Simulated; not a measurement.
# Ga, PBE: a self-consistent calculation at fixed positions

Program: an electronic-structure code (development build), plane waves with its own PAW datasets. The system is an isolated atom, molecule or cluster in a periodic box.

## Input

Lengths are in Å, energies in eV and positions fractional. Keys for the starting density, mixing and convergence are left out.

```yaml
crystal:
  lattice:
    - [9.550159, 0.0, 0.0]
    - [0.0, 11.979029, 0.0]
    - [0.0, 0.0, 9.020804]
  atoms:
    - { symbol: Ga, position: [0.101209, 0.757584, 0.384807] }
kpoints:
  mp_grid: { grid: [1, 1, 1], shift: [0.0, 0.0, 0.0] }
magnetization:
  spin_polarized: false
scf:
  occupations: { method: fermi_dirac, width: 0.0586 }
  lower_state_search: "off"
hamiltonian:
  pseudopotentials: { kind: paw }
  xc: pbe
basis:
  ecutwfc: 420
```

## Result

- Free energy: -3780.2640 eV per cell, -3780.2640 eV per atom (its zero depends on the PAW datasets)
- Energy extrapolated to zero smearing: -3780.1851 eV per cell
- Valence electrons: 13
- k-points at the start of the run: 1
- Spin: not polarised

Electrons near each atom are the smooth valence density's integral over a sphere (radii in Å: Ga 1.40). The spheres may overlap, only waves up to 11 Å⁻¹ are summed, and the values aren't ionic charges.

| Atom | Electrons |
|---|---|
| Ga 1 | 11.49 |

Long-wave Fourier components of the smooth valence density, as its integral over the cell times exp(-iG·r), in electrons:

| h k l | d, Å | Re | Im |
|---|---|---|---|
| 0 1 0 | 11.979 | 0.60 | 12.5 |
| 1 0 0 | 9.550 | 9.93 | -7.33 |
| 0 0 1 | 9.021 | -9.21 | -8.14 |
| 1 1 0 | 7.468 | 7.56 | 9.29 |
| 1 -1 0 | 7.468 | -6.65 | -9.96 |
| 0 1 1 | 7.206 | 7.46 | -9.30 |
| 0 1 -1 | 7.206 | -8.31 | -8.55 |
| 1 0 1 | 6.558 | -11.7 | -1.03 |
| 1 0 -1 | 6.558 | -2.46 | 11.5 |
| 0 2 0 | 5.989 | -11.4 | 1.09 |
| 1 1 1 | 5.752 | 0.46 | -11.4 |
| 1 1 -1 | 5.752 | -11.3 | -1.86 |
| 1 -1 1 | 5.752 | -1.54 | 11.3 |
| 1 -1 -1 | 5.752 | 11.0 | 2.92 |

This state isn't known to be the ground state.
